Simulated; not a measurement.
# CeRu2Os5, PBE: a self-consistent calculation at fixed positions

Program: an electronic-structure code (development build), plane waves with its own PAW datasets. The cell is a known structure type with other elements put in, then strained and with its atoms displaced. It was generated, and needn't be a real material.

## Input

Lengths are in Å, energies in eV and positions fractional. Keys for the starting density, mixing and convergence are left out.

```yaml
crystal:
  lattice:
    - [0.004805, -0.025118, 4.082909]
    - [3.607228, -4.869115, 2.075801]
    - [3.498778, 4.793206, -2.06736]
  atoms:
    - { symbol: Ce, position: [0.000154, 0.992954, 0.006943] }
    - { symbol: Ru, position: [0.769398, 0.729319, 0.250691] }
    - { symbol: Ru, position: [0.257784, 0.254379, 0.74526] }
    - { symbol: Os, position: [0.326887, 0.858324, 0.528654] }
    - { symbol: Os, position: [0.651071, 0.145282, 0.457661] }
    - { symbol: Os, position: [0.652187, 0.530072, 0.839252] }
    - { symbol: Os, position: [0.336514, 0.459561, 0.138457] }
    - { symbol: Os, position: [0.984409, 0.508228, 0.50524] }
kpoints:
  mp_grid: { grid: [5, 3, 3], shift: [0.0, 0.5, 0.5] }
magnetization:
  spin_polarized: false
scf:
  occupations: { method: fermi_dirac }
  lower_state_search: "off"
hamiltonian:
  pseudopotentials: { kind: paw }
  xc: pbe
basis:
  ecutwfc: 420
```

## Result

- Free energy: -75251.7606 eV per cell, -9406.4701 eV per atom (its zero depends on the PAW datasets)
- Energy extrapolated to zero smearing: -75251.5749 eV per cell
- Valence electrons: 124
- k-points at the start of the run: 23
- Spin: not polarised

Electrons near each atom are the smooth valence density's integral over a sphere (radii in Å: Ce 1.40, Ru 1.40, Os 1.40). The spheres may overlap, only waves up to 11 Å⁻¹ are summed, and the values aren't ionic charges.

| Atom | Electrons |
|---|---|
| Ce 1 | 9.27 |
| Ru 2 | 15.95 |
| Ru 3 | 15.97 |
| Os 4 | 14.97 |
| Os 5 | 14.90 |
| Os 6 | 14.98 |
| Os 7 | 15.02 |
| Os 8 | 15.05 |

Long-wave Fourier components of the smooth valence density, as its integral over the cell times exp(-iG·r), in electrons:

| h k l | d, Å | Re | Im |
|---|---|---|---|
| 0 1 0 | 5.778 | -16.3 | -0.06 |
| 0 0 1 | 5.661 | -15.4 | 0.03 |
| 0 1 -1 | 4.817 | -26.1 | 0.47 |
| 1 1 -1 | 3.776 | -5.40 | 1.20 |
| 1 0 0 | 3.743 | -5.45 | -0.23 |
| 0 1 1 | 3.552 | 6.02 | -1.65 |
| 1 1 0 | 3.543 | -12.1 | 1.43 |
| 1 0 -1 | 3.537 | -12.3 | 0.94 |
| 0 2 -1 | 2.950 | 9.83 | 0.98 |
| 0 1 -2 | 2.903 | 10.2 | -0.84 |
| 0 2 0 | 2.889 | 6.25 | -1.28 |
| 1 2 -1 | 2.884 | 9.03 | 0.71 |
| 1 1 -2 | 2.851 | 8.93 | -0.62 |
| 1 -1 0 | 2.851 | 8.95 | -5.33 |

This state isn't known to be the ground state.
